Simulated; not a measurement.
# K2OsBr6, r2SCAN: a self-consistent calculation at fixed positions

Program: an electronic-structure code (development build), plane waves with its own PAW datasets. The cell is strained, with displaced atoms. It was generated, and needn't be a real material. It carries a charge of +2 e.

## Input

Lengths are in Å, energies in eV and positions fractional. Keys for the starting density, mixing and convergence are left out.

```yaml
crystal:
  lattice:
    - [0.050105, 5.060653, 5.084788]
    - [5.18394, -0.014512, 5.149404]
    - [5.196727, 5.138057, -0.027299]
  atoms:
    - { symbol: K, position: [0.247641, 0.262007, 0.243905] }
    - { symbol: K, position: [0.75261, 0.766034, 0.74169] }
    - { symbol: Os, position: [0.001624, 0.999692, 0.986423] }
    - { symbol: Br, position: [0.751216, 0.251671, 0.242099] }
    - { symbol: Br, position: [0.242011, 0.756318, 0.235317] }
    - { symbol: Br, position: [0.22384, 0.764893, 0.766772] }
    - { symbol: Br, position: [0.755746, 0.250998, 0.753371] }
    - { symbol: Br, position: [0.248684, 0.239032, 0.752901] }
    - { symbol: Br, position: [0.754098, 0.764517, 0.244663] }
kpoints:
  mp_grid: { grid: [3, 3, 3], shift: [0.0, 0.5, 0.5] }
magnetization:
  spin_polarized: false
scf:
  occupations: { method: fermi_dirac }
  lower_state_search: "off"
hamiltonian:
  pseudopotentials: { kind: paw }
  xc: r2scan
total_charge: 2
basis:
  ecutwfc: 500
```

## Result

- Free energy: -31255.7597 eV per cell, -3472.8622 eV per atom (its zero depends on the PAW datasets)
- Energy extrapolated to zero smearing: -31255.5914 eV per cell
- Valence electrons: 74
- k-points at the start of the run: 14
- Spin: not polarised

Electrons near each atom are the smooth valence density's integral over a sphere (radii in Å: K 1.40, Os 1.40, Br 1.40). The spheres may overlap, only waves up to 11 Å⁻¹ are summed, and the values aren't ionic charges.

| Atom | Electrons |
|---|---|
| K 1 | 7.77 |
| K 2 | 7.77 |
| Os 3 | 14.58 |
| Br 4 | 5.93 |
| Br 5 | 5.97 |
| Br 6 | 6.06 |
| Br 7 | 5.99 |
| Br 8 | 5.97 |
| Br 9 | 5.98 |

Long-wave Fourier components of the smooth valence density, as the integral over the cell of the density times exp(-iG·r), in electrons:

| h k l | d, Å | Re | Im |
|---|---|---|---|
| 0 0 1 | 5.974 | 15.1 | 1.05 |
| 0 1 0 | 5.954 | 15.2 | -0.08 |
| 1 1 1 | 5.931 | 15.2 | 0.97 |
| 1 0 0 | 5.854 | 15.2 | -0.01 |
| 0 1 1 | 5.165 | 8.98 | 2.64 |
| 1 1 0 | 5.130 | 8.95 | 1.45 |
| 1 0 1 | 5.106 | 8.87 | 0.41 |
| 1 1 2 | 3.654 | 14.6 | 1.52 |
| 1 2 1 | 3.653 | 14.5 | -0.13 |
| 0 1 -1 | 3.652 | 14.5 | -2.04 |
| 1 0 -1 | 3.626 | 14.6 | -2.43 |
| 1 -1 0 | 3.609 | 14.6 | -0.30 |
| 2 1 1 | 3.587 | 14.5 | 0.70 |
| 1 2 2 | 3.121 | 9.97 | 1.64 |

This state isn't known to be the ground state.
